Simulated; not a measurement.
# O2Sm2Te, r2SCAN: a self-consistent calculation at fixed positions

Program: an electronic-structure code (development build), plane waves with its own PAW datasets. The cell is a slab in vacuum. It was generated, and needn't be a real material.

## Input

Lengths are in Å, energies in eV and positions fractional. Keys for the starting density, mixing and convergence are left out.

```yaml
crystal:
  lattice:
    - [6.952773, 0.0, 0.0]
    - [-1.301166, -3.930012, 0.0]
    - [0.0, 0.0, 14.631758]
  atoms:
    - { symbol: O, position: [0.514352, 0.274801, 0.029809], spin: 0.0 }
    - { symbol: O, position: [0.585207, 0.825032, 0.152072], spin: 0.0 }
    - { symbol: Sm, position: [0.34437, 0.666583, 0.055289], spin: 5.0 }
    - { symbol: Sm, position: [0.753989, 0.401974, 0.145616], spin: 5.0 }
    - { symbol: Te, position: [0.145557, 0.08351, 0.22365], spin: 0.0 }
kpoints:
  mp_grid: { grid: [3, 5, 1], shift: [0.0, 0.0, 0.0] }
magnetization:
  spin_polarized: true
scf:
  occupations: { method: gaussian, width: 0.1663 }
hamiltonian:
  pseudopotentials: { kind: paw }
  xc: r2scan
basis:
  ecutwfc: 500
```

## Result

- Free energy: -24654.2358 eV per cell, -4930.8472 eV per atom (its zero depends on the PAW datasets)
- Energy extrapolated to zero smearing: -24654.2060 eV per cell
- Valence electrons: 60
- k-points at the start of the run: 8
- Spin: collinear
- Total spin moment of the cell: about 10.4 μB

Electrons near each atom are the smooth valence density's integral over a sphere (radii in Å: O 0.95, Sm 1.40, Te 1.40). The spheres may overlap, only waves up to 11 Å⁻¹ are summed, and the values aren't ionic charges. The spin moments are the program's own, from other spheres that don't overlap.

| Atom | Electrons | Spin moment, μB |
|---|---|---|
| O 1 | 5.63 | -0.12 |
| O 2 | 5.69 | -0.13 |
| Sm 3 | 13.74 | 5.04 |
| Sm 4 | 13.62 | 5.16 |
| Te 5 | 14.03 | -0.11 |

Long-wave Fourier components of the smooth valence density, as its integral over the cell times exp(-iG·r), in electrons:

| h k l | d, Å | Re | Im |
|---|---|---|---|
| 0 0 1 | 14.632 | 35.7 | -39.0 |
| 0 0 2 | 7.316 | -3.13 | -34.9 |
| 1 0 0 | 6.600 | -9.57 | -5.44 |
| 1 0 1 | 6.017 | -15.8 | -2.76 |
| 1 0 -1 | 6.017 | -12.3 | -0.74 |
| 1 0 2 | 4.901 | -11.8 | 6.46 |
| 1 0 -2 | 4.901 | -21.2 | -9.56 |
| 0 0 3 | 4.877 | -12.0 | -8.46 |
| 1 -1 0 | 3.969 | 0.40 | -3.35 |
| 0 1 0 | 3.930 | -2.39 | -3.21 |
| 1 0 3 | 3.922 | -1.59 | 3.03 |
| 1 0 -3 | 3.922 | -12.2 | -27.4 |
| 1 -1 1 | 3.831 | -10.1 | -3.36 |
| 1 -1 -1 | 3.831 | -1.54 | 5.01 |

This state isn't known to be the ground state. An open f shell has many self-consistent states, and a run often ends in a higher one.
